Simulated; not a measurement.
# Fe2, PBEsol with spin-orbit coupling: a self-consistent calculation at fixed positions

Program: an electronic-structure code (development build), plane waves with its own PAW datasets. The cell is a known structure type with other elements put in, at an estimated volume. It was generated, and needn't be a real material.

## Input

Lengths are in Å, energies in eV and positions fractional. Keys for the starting density, mixing and convergence are left out.

```yaml
crystal:
  lattice:
    - [2.53426682, 0.10005069, -0.00089753]
    - [-1.30474303, 2.0821027, 0.03796122]
    - [-0.04609141, -0.13674462, 4.25063662]
  atoms:
    - { symbol: Fe, position: [0.326397451, 0.645917599, 0.245344993], spin: 3.65, spin_axis: [0.89884, 0.10673, 0.42508] }
    - { symbol: Fe, position: [0.657888834, 0.31036366, 0.753821773], spin: 3.65, spin_axis: [0.41388, 0.11241, -0.90337] }
kpoints:
  mp_grid: { grid: [8, 8, 4], shift: [0.5, 0.5, 0.5] }
magnetization:
  noncollinear: true
  spin_orbit: true
scf:
  occupations: { method: gaussian, width: 0.0265 }
hamiltonian:
  pseudopotentials: { kind: paw_fr }
  xc: pbesol
basis:
  ecutwfc: 420
```

## Result

The moments were held by a constraint that the input above leaves out: spin_locking {"lock_directions": true}.

- Free energy: -8897.6690 eV per cell, -4448.8345 eV per atom (its zero depends on the PAW datasets)
- Energy extrapolated to zero smearing: -8897.6684 eV per cell
- Valence electrons: 32
- k-points at the start of the run: 256
- Spin: spinor wavefunctions
- Total spin moment of the cell: about (2.5, 0.4, -0.9) μB

Electrons near each atom are the smooth valence density's integral over a sphere (radii in Å: Fe 1.40). The spheres may overlap, only waves up to 11 Å⁻¹ are summed, and the values aren't ionic charges. The spin moments are the program's own, under a smooth weight round each atom that overlaps its neighbours', so an atom can show some of a neighbour's spin and they needn't add up to the total.

| Atom | Electrons | Spin moment (x, y, z), μB |
|---|---|---|
| Fe 1 | 16.03 | 1.69, 0.20, 0.79 |
| Fe 2 | 16.03 | 0.78, 0.21, -1.70 |

Long-wave Fourier components of the smooth valence density, as its integral over the cell times exp(-iG·r), in electrons:

| h k l | d, Å | Re | Im |
|---|---|---|---|
| 0 0 1 | 4.252 | 0.71 | 0.00 |
| 1 0 0 | 2.200 | -9.18 | -0.45 |
| 1 -1 0 | 2.159 | -8.93 | 0.79 |
| 0 1 0 | 2.132 | -8.65 | -1.20 |
| 0 0 2 | 2.126 | -17.7 | -0.09 |
| 1 0 -1 | 1.969 | 13.9 | 0.65 |
| 1 0 1 | 1.940 | -14.1 | -0.74 |
| 1 -1 -1 | 1.927 | -14.0 | 1.28 |
| 1 -1 1 | 1.923 | 13.6 | -1.16 |
| 0 1 -1 | 1.917 | -13.9 | -1.89 |
| 0 1 1 | 1.895 | 13.3 | 1.88 |
| 1 0 -2 | 1.543 | 6.77 | 0.30 |
| 1 -1 -2 | 1.517 | 5.45 | -0.51 |
| 0 1 -2 | 1.516 | 5.33 | 0.71 |
